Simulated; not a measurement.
# Rh3Cr3As3, r2SCAN: a self-consistent calculation at fixed positions

Program: an electronic-structure code (development build), plane waves with its own PAW datasets. The cell is a slab in vacuum. It was generated, and needn't be a real material.

## Input

Lengths are in Å, energies in eV and positions fractional. Keys for the starting density, mixing and convergence are left out.

```yaml
crystal:
  lattice:
    - [6.434504, 0.0, 0.0]
    - [-0.045771, -11.570513, 0.0]
    - [0.0, 0.0, 12.123363]
  atoms:
    - { symbol: Rh, position: [0.219619, 0.963636, 0.022111] }
    - { symbol: Rh, position: [0.332261, 0.614923, 0.116276] }
    - { symbol: Rh, position: [0.776304, 0.800249, 0.052125] }
    - { symbol: Cr, position: [0.014055, 0.441412, 0.002937] }
    - { symbol: Cr, position: [0.651753, 0.265427, 0.083271] }
    - { symbol: Cr, position: [0.127997, 0.18073, 0.113356] }
    - { symbol: As, position: [0.942706, 0.988532, 0.138275] }
    - { symbol: As, position: [0.953382, 0.62764, 0.11634] }
    - { symbol: As, position: [0.450438, 0.778439, 0.064863] }
kpoints:
  mp_grid: { grid: [3, 2, 1], shift: [0.0, 0.5, 0.0] }
magnetization:
  spin_polarized: false
scf:
  occupations: { method: gaussian, width: 0.1118 }
  lower_state_search: "off"
hamiltonian:
  pseudopotentials: { kind: paw }
  xc: r2scan
basis:
  ecutwfc: 500
```

## Result

- Free energy: -43963.4987 eV per cell, -4884.8332 eV per atom (its zero depends on the PAW datasets)
- Energy extrapolated to zero smearing: -43963.4535 eV per cell
- Valence electrons: 138
- k-points at the start of the run: 3
- Spin: not polarised

Electrons near each atom are the smooth valence density's integral over a sphere (radii in Å: Rh 1.40, Cr 1.40, As 1.40). The spheres may overlap, only waves up to 11 Å⁻¹ are summed, and the values aren't ionic charges.

| Atom | Electrons |
|---|---|
| Rh 1 | 16.05 |
| Rh 2 | 16.28 |
| Rh 3 | 16.34 |
| Cr 4 | 12.67 |
| Cr 5 | 12.54 |
| Cr 6 | 12.71 |
| As 7 | 14.02 |
| As 8 | 13.99 |
| As 9 | 14.68 |

Long-wave Fourier components of the smooth valence density, as its integral over the cell times exp(-iG·r), in electrons:

| h k l | d, Å | Re | Im |
|---|---|---|---|
| 0 0 1 | 12.123 | 113 | -61.1 |
| 0 1 0 | 11.570 | 7.62 | 25.5 |
| 0 1 1 | 8.370 | 17.2 | 18.0 |
| 0 1 -1 | 8.370 | -5.02 | 25.4 |
| 1 0 0 | 6.434 | 24.8 | -8.50 |
| 0 0 2 | 6.062 | 56.9 | -88.1 |
| 0 2 0 | 5.785 | -7.33 | -5.13 |
| 1 0 1 | 5.684 | 15.8 | -18.7 |
| 1 0 -1 | 5.684 | 20.3 | 4.50 |
| 1 -1 0 | 5.633 | 2.88 | 6.98 |
| 1 1 0 | 5.614 | 3.61 | -11.8 |
| 0 1 2 | 5.369 | 20.3 | 7.92 |
| 0 1 -2 | 5.369 | -13.7 | 17.5 |
| 0 2 1 | 5.221 | -23.0 | 8.92 |

This state isn't known to be the ground state.
